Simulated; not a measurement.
# TmS, r2SCAN: a self-consistent calculation at fixed positions

Program: an electronic-structure code (development build), plane waves with its own PAW datasets. The cell is a known structure type with other elements put in, at an estimated volume. It was generated, and needn't be a real material.

## Input

Lengths are in Å, energies in eV and positions fractional. Keys for the starting density, mixing and convergence are left out.

```yaml
crystal:
  lattice:
    - [0.0, 2.83457987, 2.83457987]
    - [2.83457987, 0.0, 2.83457987]
    - [2.83457987, 2.83457987, 0.0]
  symmetry: { detect: false, time_reversal: true }
  atoms:
    - { symbol: Tm, position: [0.0, 0.0, 0.0], spin: 1.0 }
    - { symbol: S, position: [0.5, 0.5, 0.5] }
kpoints:
  mp_grid: { grid: [6, 6, 6], shift: [0.0, 0.0, 0.0] }
magnetization:
  spin_polarized: true
scf:
  occupations: { method: fermi_dirac }
hamiltonian:
  pseudopotentials: { kind: paw }
  xc: r2scan
basis:
  ecutwfc: 500
```

## Result

- Free energy: -13833.4908 eV per cell, -6916.7454 eV per atom (its zero depends on the PAW datasets)
- Energy extrapolated to zero smearing: -13833.4555 eV per cell
- Valence electrons: 29
- k-points at the start of the run: 112
- Spin: collinear
- Total spin moment of the cell: about 1.3 μB

Electrons near each atom are the smooth valence density's integral over a sphere (radii in Å: Tm 1.40, S 1.32). The spheres may overlap, only waves up to 11 Å⁻¹ are summed, and the values aren't ionic charges. The spin moments are the program's own, from other spheres that don't overlap.

| Atom | Electrons | Spin moment, μB |
|---|---|---|
| Tm 1 | 20.74 | 1.32 |
| S 2 | 5.45 | -0.01 |

Long-wave Fourier components of the smooth valence density, as its integral over the cell times exp(-iG·r), in electrons:

| h k l | d, Å | Re | Im |
|---|---|---|---|
| 0 0 1 | 3.273 | 13.5 | 0.00 |
| 0 1 0 | 3.273 | 13.5 | 0.00 |
| 1 0 0 | 3.273 | 13.5 | 0.00 |
| 1 1 1 | 3.273 | 13.5 | 0.00 |
| 0 1 1 | 2.835 | 17.7 | 0.00 |
| 1 0 1 | 2.835 | 17.7 | 0.00 |
| 1 1 0 | 2.835 | 17.7 | 0.00 |
| 0 1 -1 | 2.004 | 12.5 | 0.00 |
| 1 0 -1 | 2.004 | 12.5 | 0.00 |
| 1 1 2 | 2.004 | 12.5 | 0.00 |
| 1 2 1 | 2.004 | 12.5 | 0.00 |
| 1 -1 0 | 2.004 | 12.5 | 0.00 |
| 2 1 1 | 2.004 | 12.5 | 0.00 |
| 0 1 2 | 1.709 | 9.62 | 0.00 |

This state isn't known to be the ground state. An open f shell has many self-consistent states, and a run often ends in a higher one.
